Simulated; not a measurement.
# NiTi, PBE: a self-consistent calculation at fixed positions

Program: an electronic-structure code (development build), plane waves with its own PAW datasets. The cell is a known structure type with other elements put in, at an estimated volume. It was generated, and needn't be a real material.

## Input

Lengths are in Å, energies in eV and positions fractional. Keys for the starting density, mixing and convergence are left out.

```yaml
crystal:
  lattice:
    - [2.627159, 0.0, 0.0]
    - [0.0, 2.627159, 0.0]
    - [0.0, 0.0, 3.528198]
  atoms:
    - { symbol: Ni, position: [0.0, 0.0, 0.0] }
    - { symbol: Ti, position: [0.5, 0.5, 0.5] }
kpoints:
  mp_grid: { grid: [7, 7, 5], shift: [0.5, 0.5, 0.0] }
magnetization:
  spin_polarized: false
scf:
  occupations: { method: gaussian, width: 0.0732 }
  lower_state_search: "off"
hamiltonian:
  pseudopotentials: { kind: paw }
  xc: pbe
basis:
  ecutwfc: 420
```

## Result

- Free energy: -8339.8845 eV per cell, -4169.9423 eV per atom (its zero depends on the PAW datasets)
- Energy extrapolated to zero smearing: -8339.8786 eV per cell
- Valence electrons: 30
- k-points at the start of the run: 30
- Spin: not polarised

Electrons near each atom are the smooth valence density's integral over a sphere (radii in Å: Ni 1.38, Ti 1.40). The spheres may overlap, only waves up to 11 Å⁻¹ are summed, and the values aren't ionic charges.

| Atom | Electrons |
|---|---|
| Ni 1 | 18.09 |
| Ti 2 | 11.38 |

Long-wave Fourier components of the smooth valence density, as its integral over the cell times exp(-iG·r), in electrons:

| h k l | d, Å | Re | Im |
|---|---|---|---|
| 0 0 1 | 3.528 | 6.35 | 0.00 |
| 0 1 0 | 2.627 | 6.18 | 0.00 |
| 1 0 0 | 2.627 | 6.18 | 0.00 |
| 0 1 1 | 2.107 | 16.0 | 0.00 |
| 0 1 -1 | 2.107 | 16.0 | 0.00 |
| 1 0 1 | 2.107 | 16.0 | 0.00 |
| 1 0 -1 | 2.107 | 16.0 | 0.00 |
| 1 1 0 | 1.858 | 14.1 | 0.00 |
| 1 -1 0 | 1.858 | 14.1 | 0.00 |
| 0 0 2 | 1.764 | 13.3 | 0.00 |
| 1 1 1 | 1.644 | 5.03 | 0.00 |
| 1 1 -1 | 1.644 | 5.03 | 0.00 |
| 1 -1 1 | 1.644 | 5.03 | 0.00 |
| 1 -1 -1 | 1.644 | 5.03 | 0.00 |

This state isn't known to be the ground state.
